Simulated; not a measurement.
# Si2Te, a composed functional: a self-consistent calculation at fixed positions

Program: an electronic-structure code (development build), plane waves with its own PAW datasets. The cell is a known structure type with other elements put in, then strained and with its atoms displaced. It was generated, and needn't be a real material.

## Input

Lengths are in Å, energies in eV and positions fractional. Keys for the starting density, mixing and convergence are left out.

```yaml
crystal:
  lattice:
    - [1.931951, 3.417785, -0.155714]
    - [-2.077674, 3.501918, -0.19432]
    - [0.04155, -0.217504, 4.254865]
  atoms:
    - { symbol: Si, position: [0.395919, 0.291737, 0.443717] }
    - { symbol: Si, position: [0.690374, 0.693828, 0.512833] }
    - { symbol: Te, position: [0.979856, 0.014719, 0.994494] }
kpoints:
  mp_grid: { grid: [5, 5, 4], shift: [0.5, 0.0, 0.0] }
magnetization:
  spin_polarized: false
scf:
  occupations: { method: fermi_dirac, width: 0.1097 }
  lower_state_search: "off"
hamiltonian:
  pseudopotentials: { kind: paw }
  xc: { exchange: { b88: 0.73, pbe: 0.27 }, correlation: lda }
basis:
  ecutwfc: 420
```

## Result

- Free energy: -8356.7518 eV per cell, -2785.5839 eV per atom (its zero depends on the PAW datasets)
- Energy extrapolated to zero smearing: -8356.7335 eV per cell
- Valence electrons: 24
- k-points at the start of the run: 51
- Spin: not polarised

Electrons near each atom are the smooth valence density's integral over a sphere (radii in Å: Si 1.40, Te 1.40). The spheres may overlap, only waves up to 11 Å⁻¹ are summed, and the values aren't ionic charges.

| Atom | Electrons |
|---|---|
| Si 1 | 3.58 |
| Si 2 | 3.56 |
| Te 3 | 14.19 |

Long-wave Fourier components of the smooth valence density, as its integral over the cell times exp(-iG·r), in electrons:

| h k l | d, Å | Re | Im |
|---|---|---|---|
| 0 0 1 | 4.238 | 7.82 | -0.15 |
| 0 1 0 | 3.526 | 9.68 | -1.02 |
| 1 1 0 | 3.444 | 8.79 | 0.75 |
| 1 0 0 | 3.404 | 8.62 | 1.79 |
| 1 1 -1 | 2.816 | 9.60 | -0.26 |
| 0 1 -1 | 2.803 | 9.64 | -1.19 |
| 1 0 -1 | 2.702 | 9.65 | 0.30 |
| 0 1 1 | 2.627 | 8.44 | -0.48 |
| 1 0 1 | 2.608 | 8.77 | 1.26 |
| 1 1 1 | 2.550 | 9.02 | 0.48 |
| 0 0 2 | 2.119 | 6.96 | 0.59 |
| 1 2 0 | 2.028 | 5.97 | -0.34 |
| 1 -1 0 | 2.003 | 5.72 | 1.31 |
| 2 1 0 | 1.958 | 5.61 | 0.96 |

This state isn't known to be the ground state.
